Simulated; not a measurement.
# Os4Si4La2, PBE: a self-consistent calculation at fixed positions

Program: an electronic-structure code (development build), plane waves with its own PAW datasets. The cell is strained, with displaced atoms. It was generated, and needn't be a real material.

## Input

Lengths are in Å, energies in eV and positions fractional. Keys for the starting density, mixing and convergence are left out.

```yaml
crystal:
  lattice:
    - [-2.08394, 2.064876, 5.055429]
    - [4.273212, 0.019478, 0.035836]
    - [2.122896, 6.358751, -5.107674]
  atoms:
    - { symbol: Os, position: [0.118538, 0.228243, 0.627175] }
    - { symbol: Os, position: [0.62575, 0.256255, 0.124163] }
    - { symbol: Os, position: [0.40443, 0.798707, 0.874342] }
    - { symbol: Os, position: [0.894173, 0.781273, 0.374] }
    - { symbol: Si, position: [0.047118, 0.378309, 0.304217] }
    - { symbol: Si, position: [0.580476, 0.356308, 0.824837] }
    - { symbol: Si, position: [0.457354, 0.62098, 0.212766] }
    - { symbol: Si, position: [0.90508, 0.61648, 0.678633] }
    - { symbol: La, position: [0.006157, 0.046303, 0.989749] }
    - { symbol: La, position: [0.49378, 0.011276, 0.50942] }
kpoints:
  mp_grid: { grid: [4, 5, 3], shift: [0.0, 0.5, 0.5] }
magnetization:
  spin_polarized: false
scf:
  occupations: { method: fermi_dirac }
  lower_state_search: "off"
hamiltonian:
  pseudopotentials: { kind: paw }
  xc: pbe
basis:
  ecutwfc: 420
```

## Result

- Free energy: -60586.8584 eV per cell, -6058.6858 eV per atom (its zero depends on the PAW datasets)
- Energy extrapolated to zero smearing: -60586.7572 eV per cell
- Valence electrons: 102
- k-points at the start of the run: 31
- Spin: not polarised

Electrons near each atom are the smooth valence density's integral over a sphere (radii in Å: Os 1.40, Si 1.40, La 1.40). The spheres may overlap, only waves up to 11 Å⁻¹ are summed, and the values aren't ionic charges.

| Atom | Electrons |
|---|---|
| Os 1 | 14.85 |
| Os 2 | 15.00 |
| Os 3 | 14.91 |
| Os 4 | 15.02 |
| Si 5 | 3.94 |
| Si 6 | 4.09 |
| Si 7 | 3.72 |
| Si 8 | 3.72 |
| La 9 | 8.26 |
| La 10 | 8.28 |

Long-wave Fourier components of the smooth valence density, as its integral over the cell times exp(-iG·r), in electrons:

| h k l | d, Å | Re | Im |
|---|---|---|---|
| 0 0 1 | 7.817 | -0.06 | 0.92 |
| 1 0 0 | 5.250 | -0.25 | 1.86 |
| 1 0 -1 | 5.086 | -36.5 | 3.56 |
| 0 1 0 | 3.963 | 13.1 | -3.04 |
| 1 -1 -1 | 3.916 | 3.20 | 2.04 |
| 0 0 2 | 3.908 | 5.65 | 0.48 |
| 1 0 1 | 3.874 | 2.72 | 0.31 |
| 0 1 1 | 3.765 | 0.12 | 1.12 |
| 1 -1 0 | 3.718 | 0.42 | -1.09 |
| 1 0 -2 | 3.682 | -0.13 | -0.47 |
| 0 1 -1 | 3.342 | -1.06 | -4.69 |
| 1 -1 -2 | 3.318 | 0.52 | 0.42 |
| 0 1 2 | 3.013 | -23.7 | 2.17 |
| 1 -1 1 | 2.985 | -24.2 | -0.12 |

This state isn't known to be the ground state.
